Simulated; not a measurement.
# WH, PBE0: a self-consistent calculation at fixed positions

Program: an electronic-structure code (development build), plane waves with its own PAW datasets. The cell is a known structure type with other elements put in, at an estimated volume. It was generated, and needn't be a real material.

## Input

Lengths are in Å, energies in eV and positions fractional. Keys for the starting density, mixing and convergence are left out.

```yaml
crystal:
  lattice:
    - [2.86407892, 0.0, 0.0]
    - [-1.43203996, 2.48036916, 0.0]
    - [0.0, 0.0, 2.79368191]
  atoms:
    - { symbol: W, position: [0.0, 0.0, 0.0], spin: 1.0 }
    - { symbol: H, position: [0.66667, 0.33333, 0.5] }
kpoints:
  mp_grid: { grid: [7, 7, 6], shift: [0, 0, 0] }
magnetization:
  spin_polarized: true
scf:
  occupations: { method: gaussian, width: 0.0237 }
hamiltonian:
  pseudopotentials: { kind: paw }
  xc: pbe0
basis:
  ecutwfc: 420
```

## Result

- Free energy: -10397.2029 eV per cell, -5198.6015 eV per atom (its zero depends on the PAW datasets)
- Energy extrapolated to zero smearing: -10397.2028 eV per cell
- Valence electrons: 15
- k-points at the start of the run: 32
- Spin: collinear
- Total spin moment of the cell: about 0.1 μB

Electrons near each atom are the smooth valence density's integral over a sphere (radii in Å: W 1.40, H 0.66). The spheres may overlap, only waves up to 11 Å⁻¹ are summed, and the values aren't ionic charges. The spin moments are the program's own, from other spheres that don't overlap.

| Atom | Electrons | Spin moment, μB |
|---|---|---|
| W 1 | 12.54 | 0.03 |
| H 2 | 0.65 | 0.01 |

Long-wave Fourier components of the smooth valence density, as the integral over the cell of the density times exp(-iG·r), in electrons:

| h k l | d, Å | Re | Im |
|---|---|---|---|
| 0 0 1 | 2.794 | 6.23 | 0.00 |
| 0 1 0 | 2.480 | 5.33 | -0.42 |
| 1 -1 0 | 2.480 | 5.33 | -0.42 |
| 1 0 0 | 2.480 | 5.33 | 0.42 |
| 0 1 1 | 1.855 | 3.43 | 0.29 |
| 0 1 -1 | 1.855 | 3.43 | 0.29 |
| 1 0 1 | 1.855 | 3.43 | -0.29 |
| 1 0 -1 | 1.855 | 3.43 | -0.29 |
| 1 -1 1 | 1.855 | 3.43 | 0.29 |
| 1 -1 -1 | 1.855 | 3.43 | 0.29 |
| 1 1 0 | 1.432 | 1.80 | 0.00 |
| 1 -2 0 | 1.432 | 1.80 | 0.00 |
| 2 -1 0 | 1.432 | 1.80 | 0.00 |
| 0 0 2 | 1.397 | 1.84 | 0.00 |

This state isn't known to be the ground state.
